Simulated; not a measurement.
# O8H2Na4, a composed functional: a self-consistent calculation at fixed positions

Program: an electronic-structure code (development build), plane waves with its own PAW datasets. The cell is a known structure type with other elements put in, at an estimated volume. It was generated, and needn't be a real material.

## Input

Lengths are in Å, energies in eV and positions fractional. Keys for the starting density, mixing and convergence are left out.

```yaml
crystal:
  lattice:
    - [0.0, 4.428332, 4.428332]
    - [4.428332, 0.0, 4.428332]
    - [4.428332, 4.428332, 0.0]
  atoms:
    - { symbol: O, position: [0.26271, 0.26271, 0.26271] }
    - { symbol: O, position: [0.28813, 0.73729, 0.73729] }
    - { symbol: O, position: [0.26271, 0.26271, 0.71187] }
    - { symbol: O, position: [0.73729, 0.28813, 0.73729] }
    - { symbol: O, position: [0.71187, 0.26271, 0.26271] }
    - { symbol: O, position: [0.73729, 0.73729, 0.73729] }
    - { symbol: O, position: [0.26271, 0.71187, 0.26271] }
    - { symbol: O, position: [0.73729, 0.73729, 0.28813] }
    - { symbol: H, position: [0.375, 0.375, 0.375] }
    - { symbol: H, position: [0.625, 0.625, 0.625] }
    - { symbol: Na, position: [0.0, 0.0, 0.0] }
    - { symbol: Na, position: [0.5, 0.0, 0.0] }
    - { symbol: Na, position: [0.0, 0.0, 0.5] }
    - { symbol: Na, position: [0.0, 0.5, 0.0] }
kpoints:
  mp_grid: { grid: [4, 4, 4], shift: [0.0, 0.0, 0.0] }
magnetization:
  spin_polarized: false
scf:
  occupations: { method: cold, width: 0.0903 }
  lower_state_search: "off"
hamiltonian:
  pseudopotentials: { kind: paw }
  xc: { exchange: rpw86, correlation: pbe }
basis:
  ecutwfc: 420
```

## Result

- Free energy: -10572.8843 eV per cell, -755.2060 eV per atom (its zero depends on the PAW datasets)
- Energy extrapolated to zero smearing: -10572.8884 eV per cell
- Valence electrons: 86
- k-points at the start of the run: 8
- Spin: not polarised

Electrons near each atom are the smooth valence density's integral over a sphere (radii in Å: O 0.95, H 0.66, Na 1.40). The spheres may overlap, only waves up to 11 Å⁻¹ are summed, and the values aren't ionic charges.

| Atom | Electrons |
|---|---|
| O 1 | 5.26 |
| O 2 | 5.26 |
| O 3 | 5.26 |
| O 4 | 5.26 |
| O 5 | 5.26 |
| O 6 | 5.26 |
| O 7 | 5.26 |
| O 8 | 5.26 |
| H 9 | 0.37 |
| H 10 | 0.37 |
| Na 11 | 8.51 |
| Na 12 | 8.51 |
| Na 13 | 8.51 |
| Na 14 | 8.51 |

Long-wave Fourier components of the smooth valence density, as its integral over the cell times exp(-iG·r), in electrons:

| h k l | d, Å | Re | Im |
|---|---|---|---|
| 0 0 1 | 5.113 | 9.39 | 0.00 |
| 0 1 0 | 5.113 | 9.39 | 0.00 |
| 1 0 0 | 5.113 | 9.39 | 0.00 |
| 1 1 1 | 5.113 | -9.39 | 0.00 |
| 0 1 -1 | 3.131 | 1.82 | 0.00 |
| 1 0 -1 | 3.131 | 1.82 | 0.00 |
| 1 1 2 | 3.131 | -1.82 | 0.00 |
| 1 2 1 | 3.131 | -1.82 | 0.00 |
| 1 -1 0 | 3.131 | 1.82 | 0.00 |
| 2 1 1 | 3.131 | -1.82 | 0.00 |
| 0 1 2 | 2.670 | 14.5 | 0.00 |
| 0 2 1 | 2.670 | 14.5 | 0.00 |
| 1 0 2 | 2.670 | 14.5 | 0.00 |
| 1 1 -1 | 2.670 | -14.5 | 0.00 |

This state isn't known to be the ground state.
